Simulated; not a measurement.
# PdCs2I6, r2SCAN with spin-orbit coupling: a self-consistent calculation at fixed positions

Program: an electronic-structure code (development build), plane waves with its own PAW datasets. The cell matches entry 4300058 of the Crystallography Open Database, at 0.987 times its volume per atom.

## Input

Lengths are in Å, energies in eV and positions fractional. Keys for the starting density, mixing and convergence are left out.

```yaml
crystal:
  lattice:
    - [-4.473803, 4.473803, 4.599748]
    - [4.473803, -4.473803, 4.599748]
    - [4.473803, 4.473803, -4.599748]
  atoms:
    - { symbol: Pd, position: [0.0, 0.0, 0.0] }
    - { symbol: Cs, position: [0.75, 0.25, 0.5] }
    - { symbol: Cs, position: [0.25, 0.75, 0.5] }
    - { symbol: I, position: [0.79379, 0.79379, 0.58758] }
    - { symbol: I, position: [0.79379, 0.20621, 0.0] }
    - { symbol: I, position: [0.20621, 0.20621, 0.41242] }
    - { symbol: I, position: [0.20621, 0.79379, 0.0] }
    - { symbol: I, position: [0.65006, 0.65006, 0.0] }
    - { symbol: I, position: [0.34994, 0.34994, 0.0] }
kpoints:
  mp_grid: { grid: [3, 3, 3], shift: [0.5, 0.5, 0.5] }
magnetization:
  noncollinear: true
  spin_orbit: true
scf:
  occupations: { method: methfessel_paxton, width: 0.0347 }
hamiltonian:
  pseudopotentials: { kind: paw_fr }
  xc: r2scan
basis:
  ecutwfc: 500
```

## Result

- Free energy: -63429.0008 eV per cell, -7047.6668 eV per atom (its zero depends on the PAW datasets)
- Energy extrapolated to zero smearing: -63429.0008 eV per cell
- Valence electrons: 138
- k-points at the start of the run: 6
- Spin: spinor wavefunctions, with every site's spin moment under 0.01 μB

Electrons near each atom are the smooth valence density's integral over a sphere (radii in Å: Pd 1.40, Cs 1.40, I 1.40). The spheres may overlap, only waves up to 11 Å⁻¹ are summed, and the values aren't ionic charges.

| Atom | Electrons |
|---|---|
| Pd 1 | 17.32 |
| Cs 2 | 6.68 |
| Cs 3 | 6.68 |
| I 4 | 15.13 |
| I 5 | 15.13 |
| I 6 | 15.13 |
| I 7 | 15.13 |
| I 8 | 15.03 |
| I 9 | 15.03 |

Long-wave Fourier components of the smooth valence density, as its integral over the cell times exp(-iG·r), in electrons:

| h k l | d, Å | Re | Im |
|---|---|---|---|
| 0 1 0 | 6.414 | 14.9 | 0.00 |
| 0 1 -1 | 6.414 | 14.9 | 0.00 |
| 1 0 0 | 6.414 | 14.9 | 0.00 |
| 1 0 -1 | 6.414 | 14.9 | 0.00 |
| 0 0 1 | 6.327 | 36.8 | 0.00 |
| 1 -1 0 | 6.327 | 36.8 | 0.00 |
| 1 1 -1 | 4.600 | 48.9 | 0.00 |
| 1 -1 1 | 4.474 | 6.05 | 0.00 |
| 1 -1 -1 | 4.474 | 6.05 | 0.00 |
| 0 2 -1 | 3.720 | 17.9 | 0.00 |
| 1 1 0 | 3.720 | 17.9 | 0.00 |
| 1 1 -2 | 3.720 | 17.9 | 0.00 |
| 2 0 -1 | 3.720 | 17.9 | 0.00 |
| 0 1 1 | 3.669 | -11.5 | 0.00 |

This state isn't known to be the ground state.
